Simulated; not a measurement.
# TiCs2Cl6, PBEsol: a self-consistent calculation at fixed positions

Program: an electronic-structure code (development build), plane waves with its own PAW datasets. The cell matches entry 1010194 of the Crystallography Open Database, at 1.039 times its volume per atom.

## Input

Lengths are in Å, energies in eV and positions fractional. Keys for the starting density, mixing and convergence are left out.

```yaml
crystal:
  lattice:
    - [0.0, 5.175466, 5.175466]
    - [5.175466, 0.0, 5.175466]
    - [5.175466, 5.175466, 0.0]
  atoms:
    - { symbol: Ti, position: [0.0, 0.0, 0.0] }
    - { symbol: Cs, position: [0.25, 0.25, 0.25] }
    - { symbol: Cs, position: [0.75, 0.75, 0.75] }
    - { symbol: Cl, position: [0.77, 0.23, 0.23] }
    - { symbol: Cl, position: [0.23, 0.77, 0.23] }
    - { symbol: Cl, position: [0.23, 0.77, 0.77] }
    - { symbol: Cl, position: [0.77, 0.23, 0.77] }
    - { symbol: Cl, position: [0.23, 0.23, 0.77] }
    - { symbol: Cl, position: [0.77, 0.77, 0.23] }
kpoints:
  mp_grid: { grid: [3, 3, 3], shift: [0.0, 0.0, 0.0] }
magnetization:
  spin_polarized: false
scf:
  occupations: { method: fermi_dirac }
  lower_state_search: "off"
hamiltonian:
  pseudopotentials: { kind: paw }
  xc: pbesol
basis:
  ecutwfc: 420
```

## Result

- Free energy: -20027.1019 eV per cell, -2225.2335 eV per atom (its zero depends on the PAW datasets)
- Energy extrapolated to zero smearing: -20027.1019 eV per cell
- Valence electrons: 72
- k-points at the start of the run: 4
- Spin: not polarised

Electrons near each atom are the smooth valence density's integral over a sphere (radii in Å: Ti 1.40, Cs 1.40, Cl 1.28). The spheres may overlap, only waves up to 11 Å⁻¹ are summed, and the values aren't ionic charges.

| Atom | Electrons |
|---|---|
| Ti 1 | 10.95 |
| Cs 2 | 6.68 |
| Cs 3 | 6.68 |
| Cl 4 | 6.19 |
| Cl 5 | 6.19 |
| Cl 6 | 6.19 |
| Cl 7 | 6.19 |
| Cl 8 | 6.19 |
| Cl 9 | 6.19 |

Long-wave Fourier components of the smooth valence density, as its integral over the cell times exp(-iG·r), in electrons:

| h k l | d, Å | Re | Im |
|---|---|---|---|
| 0 1 0 | 5.976 | 14.6 | 0.00 |
| 1 0 0 | 5.976 | 14.6 | 0.00 |
| 0 0 1 | 5.976 | 14.6 | 0.00 |
| 1 1 1 | 5.976 | 14.6 | 0.00 |
| 0 1 1 | 5.176 | 9.31 | 0.00 |
| 1 0 1 | 5.176 | 9.31 | 0.00 |
| 1 1 0 | 5.176 | 9.31 | 0.00 |
| 1 -1 0 | 3.660 | 8.17 | 0.00 |
| 1 2 1 | 3.660 | 8.17 | 0.00 |
| 2 1 1 | 3.660 | 8.17 | 0.00 |
| 0 1 -1 | 3.660 | 8.17 | 0.00 |
| 1 0 -1 | 3.660 | 8.17 | 0.00 |
| 1 1 2 | 3.660 | 8.17 | 0.00 |
| 1 -1 1 | 3.121 | 6.41 | 0.00 |

This state isn't known to be the ground state.
